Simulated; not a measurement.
# Lu2Rh4, PBE with spin-orbit coupling: a self-consistent calculation at fixed positions

Program: an electronic-structure code (development build), plane waves with its own PAW datasets. The cell is a known structure type with other elements put in, at an estimated volume. It was generated, and needn't be a real material.

## Input

Lengths are in Å, energies in eV and positions fractional. Keys for the starting density, mixing and convergence are left out.

```yaml
crystal:
  lattice:
    - [0.0, 3.64407488, 3.64407488]
    - [3.64407488, 0.0, 3.64407488]
    - [3.64407488, 3.64407488, 0.0]
  atoms:
    - { symbol: Lu, position: [0.0, 0.0, 0.0] }
    - { symbol: Lu, position: [0.25, 0.25, 0.25] }
    - { symbol: Rh, position: [0.625, 0.625, 0.625], spin: 1, spin_axis: [0.70711, 0.70711, 0.0] }
    - { symbol: Rh, position: [0.125, 0.625, 0.625], spin: 1, spin_axis: [0.70711, 0.70711, 0.0] }
    - { symbol: Rh, position: [0.625, 0.625, 0.125], spin: 1, spin_axis: [0.70711, 0.70711, 0.0] }
    - { symbol: Rh, position: [0.625, 0.125, 0.625], spin: 1, spin_axis: [0.70711, 0.70711, 0.0] }
kpoints:
  mp_grid: { grid: [4, 4, 4], shift: [0.0, 0.0, 0.0] }
magnetization:
  noncollinear: true
  spin_orbit: true
scf:
  occupations: { method: fermi_dirac }
hamiltonian:
  pseudopotentials: { kind: paw_fr }
  xc: pbe
basis:
  ecutwfc: 420
```

## Result

- Free energy: -55121.9586 eV per cell, -9186.9931 eV per atom (its zero depends on the PAW datasets)
- Energy extrapolated to zero smearing: -55121.8872 eV per cell
- Valence electrons: 118
- k-points at the start of the run: 18
- Spin: spinor wavefunctions, with every site's spin moment under 0.01 μB

Electrons near each atom are the smooth valence density's integral over a sphere (radii in Å: Lu 1.40, Rh 1.40). The spheres may overlap, only waves up to 11 Å⁻¹ are summed, and the values aren't ionic charges.

| Atom | Electrons |
|---|---|
| Lu 1 | 23.05 |
| Lu 2 | 23.05 |
| Rh 3 | 16.61 |
| Rh 4 | 16.61 |
| Rh 5 | 16.61 |
| Rh 6 | 16.61 |

Long-wave Fourier components of the smooth valence density, as the integral over the cell of the density times exp(-iG·r), in electrons:

| h k l | d, Å | Re | Im |
|---|---|---|---|
| 0 1 0 | 4.208 | 1.37 | -1.37 |
| 1 0 0 | 4.208 | 1.37 | -1.37 |
| 0 0 1 | 4.208 | 1.37 | -1.37 |
| 1 1 1 | 4.208 | 1.37 | 1.37 |
| 1 -1 0 | 2.577 | 31.0 | 0.00 |
| 0 1 -1 | 2.577 | 31.0 | 0.00 |
| 1 0 -1 | 2.577 | 31.0 | 0.00 |
| 1 2 1 | 2.577 | 31.0 | 0.00 |
| 2 1 1 | 2.577 | 31.0 | 0.00 |
| 1 1 2 | 2.577 | 31.0 | 0.00 |
| 1 -1 1 | 2.197 | 24.5 | -24.5 |
| 1 -1 -1 | 2.197 | 24.5 | 24.5 |
| 0 2 1 | 2.197 | 24.5 | 24.5 |
| 2 0 1 | 2.197 | 24.5 | 24.5 |

This state isn't known to be the ground state.
